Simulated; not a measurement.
# Cs2F6YI, revPBE: a self-consistent calculation at fixed positions

Program: an electronic-structure code (development build), plane waves with its own PAW datasets. The cell is a known structure type with other elements put in, then strained and with its atoms displaced. It was generated, and needn't be a real material.

## Input

Lengths are in Å, energies in eV and positions fractional. Keys for the starting density, mixing and convergence are left out.

```yaml
crystal:
  lattice:
    - [0.030352, 4.905356, 4.916067]
    - [4.919799, 0.025458, 4.920961]
    - [4.925271, 4.915721, 0.019987]
  atoms:
    - { symbol: Cs, position: [0.217582, 0.252474, 0.230883] }
    - { symbol: Cs, position: [0.741489, 0.720274, 0.746535] }
    - { symbol: F, position: [0.791602, 0.220732, 0.217265] }
    - { symbol: F, position: [0.2081, 0.744037, 0.262184] }
    - { symbol: F, position: [0.227658, 0.781467, 0.762816] }
    - { symbol: F, position: [0.780636, 0.238336, 0.760074] }
    - { symbol: F, position: [0.203044, 0.187929, 0.777566] }
    - { symbol: F, position: [0.794766, 0.773672, 0.201682] }
    - { symbol: "Y", position: [0.02318, 0.007991, 0.041783] }
    - { symbol: I, position: [0.473517, 0.487941, 0.501826] }
kpoints:
  mp_grid: { grid: [3, 3, 3], shift: [0.0, 0.0, 0.0] }
magnetization:
  spin_polarized: false
scf:
  occupations: { method: cold, width: 0.2792 }
  lower_state_search: "off"
hamiltonian:
  pseudopotentials: { kind: paw }
  xc: revpbe
basis:
  ecutwfc: 420
```

## Result

- Free energy: -27595.2392 eV per cell, -2759.5239 eV per atom (its zero depends on the PAW datasets)
- Energy extrapolated to zero smearing: -27595.2053 eV per cell
- Valence electrons: 88
- k-points at the start of the run: 14
- Spin: not polarised

Electrons near each atom are the smooth valence density's integral over a sphere (radii in Å: Cs 1.40, F 0.96, Y 1.40, I 1.40). The spheres may overlap, only waves up to 11 Å⁻¹ are summed, and the values aren't ionic charges.

| Atom | Electrons |
|---|---|
| Cs 1 | 6.69 |
| Cs 2 | 6.69 |
| F 3 | 6.77 |
| F 4 | 6.72 |
| F 5 | 6.62 |
| F 6 | 6.61 |
| F 7 | 6.81 |
| F 8 | 6.67 |
| Y 9 | 9.65 |
| I 10 | 14.84 |

Long-wave Fourier components of the smooth valence density, as its integral over the cell times exp(-iG·r), in electrons:

| h k l | d, Å | Re | Im |
|---|---|---|---|
| 1 1 1 | 5.692 | 1.88 | -5.90 |
| 0 0 1 | 5.662 | -0.60 | -1.53 |
| 0 1 0 | 5.653 | -0.84 | -1.08 |
| 1 0 0 | 5.646 | 4.62 | -3.34 |
| 1 1 0 | 4.909 | 24.3 | -1.79 |
| 0 1 1 | 4.907 | 23.3 | -1.72 |
| 1 0 1 | 4.898 | 23.0 | -1.79 |
| 1 1 2 | 3.479 | 11.4 | 4.06 |
| 1 2 1 | 3.479 | 14.2 | 1.23 |
| 2 1 1 | 3.472 | 14.0 | 0.69 |
| 0 1 -1 | 3.462 | 14.4 | -0.46 |
| 1 0 -1 | 3.462 | 14.8 | 6.34 |
| 1 -1 0 | 3.454 | 14.3 | 0.21 |
| 1 2 2 | 2.970 | -5.41 | -5.53 |

This state isn't known to be the ground state.
